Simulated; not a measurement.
# Y2Pb6, BLYP: a self-consistent calculation at fixed positions

Program: an electronic-structure code (development build), plane waves with its own PAW datasets. The cell is strained, with displaced atoms. It was generated, and needn't be a real material.

## Input

Lengths are in Å, energies in eV and positions fractional. Keys for the starting density, mixing and convergence are left out.

```yaml
crystal:
  lattice:
    - [9.656319, 0.041819, -0.030901]
    - [0.020909, 4.841245, 0.001693]
    - [-0.015451, 0.001693, 4.817705]
  atoms:
    - { symbol: "Y", position: [0.000771, 0.90617, 0.007866] }
    - { symbol: "Y", position: [0.503021, 0.044876, 0.065604] }
    - { symbol: Pb, position: [0.996171, 0.476163, 0.454072] }
    - { symbol: Pb, position: [0.550762, 0.491737, 0.469379] }
    - { symbol: Pb, position: [0.200896, 0.013709, 0.448273] }
    - { symbol: Pb, position: [0.727685, 0.982813, 0.451052] }
    - { symbol: Pb, position: [0.21513, 0.40583, 0.019118] }
    - { symbol: Pb, position: [0.734835, 0.595046, 0.067815] }
kpoints:
  mp_grid: { grid: [2, 4, 4], shift: [0.0, 0.0, 0.0] }
magnetization:
  spin_polarized: false
scf:
  occupations: { method: fermi_dirac }
  lower_state_search: "off"
hamiltonian:
  pseudopotentials: { kind: paw }
  xc: blyp
basis:
  ecutwfc: 420
```

## Result

- Free energy: -79326.8300 eV per cell, -9915.8538 eV per atom (its zero depends on the PAW datasets)
- Energy extrapolated to zero smearing: -79326.7480 eV per cell
- Valence electrons: 106
- k-points at the start of the run: 20
- Spin: not polarised

Electrons near each atom are the smooth valence density's integral over a sphere (radii in Å: Y 1.40, Pb 1.40). The spheres may overlap, only waves up to 11 Å⁻¹ are summed, and the values aren't ionic charges.

| Atom | Electrons |
|---|---|
| Y 1 | 8.99 |
| Y 2 | 8.94 |
| Pb 3 | 12.20 |
| Pb 4 | 12.28 |
| Pb 5 | 12.24 |
| Pb 6 | 12.35 |
| Pb 7 | 12.21 |
| Pb 8 | 12.38 |

Long-wave Fourier components of the smooth valence density, as its integral over the cell times exp(-iG·r), in electrons:

| h k l | d, Å | Re | Im |
|---|---|---|---|
| 1 0 0 | 9.656 | 4.39 | 5.27 |
| 0 1 0 | 4.841 | -3.65 | 0.34 |
| 2 0 0 | 4.828 | -4.29 | -21.9 |
| 0 0 1 | 4.818 | -5.76 | -21.0 |
| 1 1 0 | 4.343 | -13.5 | -0.05 |
| 1 0 -1 | 4.322 | -3.48 | -5.41 |
| 1 -1 0 | 4.313 | 12.1 | -6.05 |
| 1 0 1 | 4.300 | 3.78 | -3.11 |
| 2 1 0 | 3.433 | -7.85 | 0.71 |
| 2 0 -1 | 3.421 | 0.01 | 3.56 |
| 0 1 1 | 3.416 | -2.54 | 2.78 |
| 0 1 -1 | 3.414 | -3.51 | 3.09 |
| 2 -1 0 | 3.404 | -4.87 | 1.98 |
| 2 0 1 | 3.399 | -8.71 | 8.48 |

This state isn't known to be the ground state.
